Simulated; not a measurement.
# Ti2Pr2O2, a composed functional: a self-consistent calculation at fixed positions

Program: an electronic-structure code (development build), plane waves with its own PAW datasets. The cell is a known structure type with other elements put in, at an estimated volume. It was generated, and needn't be a real material.

## Input

Lengths are in Å, energies in eV and positions fractional. Keys for the starting density, mixing and convergence are left out.

```yaml
crystal:
  lattice:
    - [3.846423, 0.0, 0.0]
    - [0.0, 3.846423, 0.0]
    - [0.0, 0.0, 7.354638]
  atoms:
    - { symbol: Ti, position: [0.75, 0.25, 0.0] }
    - { symbol: Ti, position: [0.25, 0.75, 0.0] }
    - { symbol: Pr, position: [0.25, 0.25, 0.65] }
    - { symbol: Pr, position: [0.75, 0.75, 0.35] }
    - { symbol: O, position: [0.25, 0.25, 0.222] }
    - { symbol: O, position: [0.75, 0.75, 0.778] }
kpoints:
  mp_grid: { grid: [5, 5, 3], shift: [0.5, 0.5, 0.5] }
magnetization:
  spin_polarized: false
scf:
  occupations: { method: gaussian, width: 0.1064 }
  lower_state_search: standard
hamiltonian:
  pseudopotentials: { kind: paw }
  xc: { exchange: r2scan, correlation: pbe }
basis:
  ecutwfc: 500
```

## Result

- Free energy: -20038.7102 eV per cell, -3339.7850 eV per atom (its zero depends on the PAW datasets)
- Energy extrapolated to zero smearing: -20038.6487 eV per cell
- Valence electrons: 62
- k-points at the start of the run: 38 (the crystal's symmetry wasn't imposed)
- Spin: not polarised

Electrons near each atom are the smooth valence density's integral over a sphere (radii in Å: Ti 1.40, Pr 1.40, O 0.95). The spheres may overlap, only waves up to 11 Å⁻¹ are summed, and the values aren't ionic charges.

| Atom | Electrons |
|---|---|
| Ti 1 | 10.85 |
| Ti 2 | 10.85 |
| Pr 3 | 10.47 |
| Pr 4 | 10.47 |
| O 5 | 5.53 |
| O 6 | 5.53 |

Long-wave Fourier components of the smooth valence density, as its integral over the cell times exp(-iG·r), in electrons:

| h k l | d, Å | Re | Im |
|---|---|---|---|
| 0 0 1 | 7.355 | 10.8 | 0.00 |
| 0 0 2 | 3.677 | 3.46 | 0.00 |
| 0 1 1 | 3.408 | 1.34 | -0.01 |
| 0 1 -1 | 3.408 | -1.34 | -0.01 |
| 1 0 1 | 3.408 | 1.34 | 0.01 |
| 1 0 -1 | 3.408 | -1.34 | 0.01 |
| 1 1 0 | 2.720 | -4.76 | 0.00 |
| 1 -1 0 | 2.720 | 4.76 | 0.00 |
| 0 1 2 | 2.658 | -11.3 | 0.01 |
| 0 1 -2 | 2.658 | 11.3 | 0.01 |
| 1 0 2 | 2.658 | -11.3 | -0.01 |
| 1 0 -2 | 2.658 | 11.3 | -0.01 |
| 1 1 1 | 2.551 | 15.9 | 0.00 |
| 1 1 -1 | 2.551 | 15.9 | 0.00 |

This state isn't known to be the ground state.
